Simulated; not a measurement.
# C2N2Br2H10, r2SCAN: a self-consistent calculation at fixed positions

Program: an electronic-structure code (development build), plane waves with its own PAW datasets. The cell is disordered. It was generated, and needn't be a real material.

## Input

Lengths are in Å, energies in eV and positions fractional. Keys for the starting density, mixing and convergence are left out.

```yaml
crystal:
  lattice:
    - [5.977061, -0.50177, 0.926476]
    - [0.037635, 5.539175, 0.659621]
    - [-0.371368, -0.352877, 5.272792]
  atoms:
    - { symbol: C, position: [0.156052, 0.272882, 0.496055] }
    - { symbol: C, position: [0.424887, 0.953914, 0.260362] }
    - { symbol: "N", position: [0.990664, 0.092962, 0.101471] }
    - { symbol: "N", position: [0.831081, 0.658608, 0.657678] }
    - { symbol: Br, position: [0.593505, 0.455084, 0.265355] }
    - { symbol: Br, position: [0.117552, 0.605518, 0.0589] }
    - { symbol: H, position: [0.607077, 0.051642, 0.569533] }
    - { symbol: H, position: [0.909626, 0.316653, 0.799793] }
    - { symbol: H, position: [0.783647, 0.029599, 0.80784] }
    - { symbol: H, position: [0.347128, 0.840932, 0.691812] }
    - { symbol: H, position: [0.07826, 0.928442, 0.689588] }
    - { symbol: H, position: [0.309331, 0.091785, 0.915578] }
    - { symbol: H, position: [0.601938, 0.7905, 0.925113] }
    - { symbol: H, position: [0.46396, 0.573053, 0.764362] }
    - { symbol: H, position: [0.625077, 0.331701, 0.812255] }
    - { symbol: H, position: [0.886167, 0.012539, 0.484185] }
kpoints:
  mp_grid: { grid: [3, 3, 4], shift: [0.0, 0.0, 0.0] }
magnetization:
  spin_polarized: false
scf:
  occupations: { method: fermi_dirac }
  lower_state_search: "off"
hamiltonian:
  pseudopotentials: { kind: paw }
  xc: r2scan
basis:
  ecutwfc: 500
```

## Result

- Free energy: -6979.0788 eV per cell, -436.1924 eV per atom (its zero depends on the PAW datasets)
- Energy extrapolated to zero smearing: -6978.9619 eV per cell
- Valence electrons: 42
- k-points at the start of the run: 19
- Spin: not polarised

Electrons near each atom are the smooth valence density's integral over a sphere (radii in Å: C 1.06, N 1.02, Br 1.40, H 0.66). The spheres may overlap, only waves up to 11 Å⁻¹ are summed, and the values aren't ionic charges.

| Atom | Electrons |
|---|---|
| C 1 | 2.84 |
| C 2 | 2.84 |
| N 3 | 4.12 |
| N 4 | 4.12 |
| Br 5 | 5.83 |
| Br 6 | 5.79 |
| H 7 | 0.44 |
| H 8 | 0.41 |
| H 9 | 0.41 |
| H 10 | 0.43 |
| H 11 | 0.42 |
| H 12 | 0.41 |
| H 13 | 0.40 |
| H 14 | 0.42 |
| H 15 | 0.42 |
| H 16 | 0.40 |

Long-wave Fourier components of the smooth valence density, as its integral over the cell times exp(-iG·r), in electrons:

| h k l | d, Å | Re | Im |
|---|---|---|---|
| 1 0 0 | 6.034 | 3.74 | 0.62 |
| 0 1 0 | 5.560 | -2.39 | 0.61 |
| 0 0 1 | 5.269 | 2.22 | -3.71 |
| 1 -1 0 | 4.222 | 2.55 | -1.77 |
| 1 0 1 | 4.162 | 0.01 | 0.73 |
| 1 1 0 | 3.968 | 0.08 | -2.96 |
| 0 1 1 | 3.937 | -3.10 | 1.12 |
| 1 0 -1 | 3.800 | 6.06 | -5.12 |
| 0 1 -1 | 3.721 | 3.68 | 1.48 |
| 1 1 1 | 3.335 | 3.26 | -2.61 |
| 1 -1 1 | 3.329 | -2.47 | 2.43 |
| 1 -1 -1 | 3.261 | -3.70 | 1.53 |
| 1 1 -1 | 3.027 | 5.73 | 5.31 |
| 2 0 0 | 3.017 | 3.51 | -2.22 |

This state isn't known to be the ground state.
